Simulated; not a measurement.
# Ta2O9SrBa3, PBE: a self-consistent calculation at fixed positions

Program: an electronic-structure code (development build), plane waves with its own PAW datasets. The cell is strained, with displaced atoms. It was generated, and needn't be a real material.

## Input

Lengths are in Å, energies in eV and positions fractional. Keys for the starting density, mixing and convergence are left out.

```yaml
crystal:
  lattice:
    - [2.877398, 4.880322, -0.001748]
    - [-2.887633, 4.886231, 0.035372]
    - [-0.046603, 0.024372, 7.164582]
  atoms:
    - { symbol: Ta, position: [0.3243, 0.351475, 0.174571] }
    - { symbol: Ta, position: [0.678056, 0.658802, 0.825076] }
    - { symbol: O, position: [0.154955, 0.654657, 0.333764] }
    - { symbol: O, position: [0.184063, 0.153888, 0.325828] }
    - { symbol: O, position: [0.685221, 0.146632, 0.339504] }
    - { symbol: O, position: [0.842356, 0.316715, 0.671578] }
    - { symbol: O, position: [0.33597, 0.822636, 0.667675] }
    - { symbol: O, position: [0.824511, 0.833337, 0.670603] }
    - { symbol: Sr, position: [0.010515, 0.999999, 0.510154] }
    - { symbol: Ba, position: [0.993717, 0.990849, 0.005635] }
    - { symbol: O, position: [0.492206, 0.516041, 0.003485] }
    - { symbol: O, position: [0.990243, 0.500257, 0.00045] }
    - { symbol: O, position: [0.503121, 0.004024, 0.987784] }
    - { symbol: Ba, position: [0.331687, 0.344514, 0.678965] }
    - { symbol: Ba, position: [0.664458, 0.674377, 0.324922] }
kpoints:
  mp_grid: { grid: [4, 4, 3], shift: [0.5, 0.5, 0.0] }
magnetization:
  spin_polarized: false
scf:
  occupations: { method: fermi_dirac }
  lower_state_search: "off"
hamiltonian:
  pseudopotentials: { kind: paw }
  xc: pbe
total_charge: -1
basis:
  ecutwfc: 420
```

## Result

- Free energy: -46365.3420 eV per cell, -3091.0228 eV per atom (its zero depends on the PAW datasets)
- Energy extrapolated to zero smearing: -46365.2827 eV per cell
- Valence electrons: 121
- k-points at the start of the run: 24
- Spin: not polarised

Electrons near each atom are the smooth valence density's integral over a sphere (radii in Å: Ta 1.40, O 0.95, Sr 1.40, Ba 1.40). The spheres may overlap, only waves up to 11 Å⁻¹ are summed, and the values aren't ionic charges.

| Atom | Electrons |
|---|---|
| Ta 1 | 11.87 |
| Ta 2 | 12.00 |
| O 3 | 5.81 |
| O 4 | 5.80 |
| O 5 | 5.75 |
| O 6 | 5.81 |
| O 7 | 5.82 |
| O 8 | 5.83 |
| Sr 9 | 9.57 |
| Ba 10 | 7.48 |
| O 11 | 5.80 |
| O 12 | 5.81 |
| O 13 | 5.74 |
| Ba 14 | 7.47 |
| Ba 15 | 7.47 |

Long-wave Fourier components of the smooth valence density, as its integral over the cell times exp(-iG·r), in electrons:

| h k l | d, Å | Re | Im |
|---|---|---|---|
| 0 0 1 | 7.164 | 2.76 | 0.82 |
| 0 1 0 | 4.969 | -2.78 | 1.82 |
| 1 0 0 | 4.960 | -0.95 | 0.20 |
| 1 1 0 | 4.883 | -2.53 | 1.01 |
| 0 1 1 | 4.111 | -23.2 | 0.67 |
| 1 0 -1 | 4.093 | 3.40 | 0.77 |
| 1 0 1 | 4.064 | -23.2 | 0.15 |
| 0 1 -1 | 4.055 | 0.47 | 0.15 |
| 1 1 1 | 4.048 | 2.69 | 0.72 |
| 1 1 -1 | 4.022 | -23.2 | -0.54 |
| 0 0 2 | 3.582 | -5.08 | -0.16 |
| 0 1 2 | 2.926 | 0.66 | 1.21 |
| 1 0 -2 | 2.914 | 13.6 | 1.27 |
| 1 1 2 | 2.898 | 13.2 | -3.00 |

This state isn't known to be the ground state.
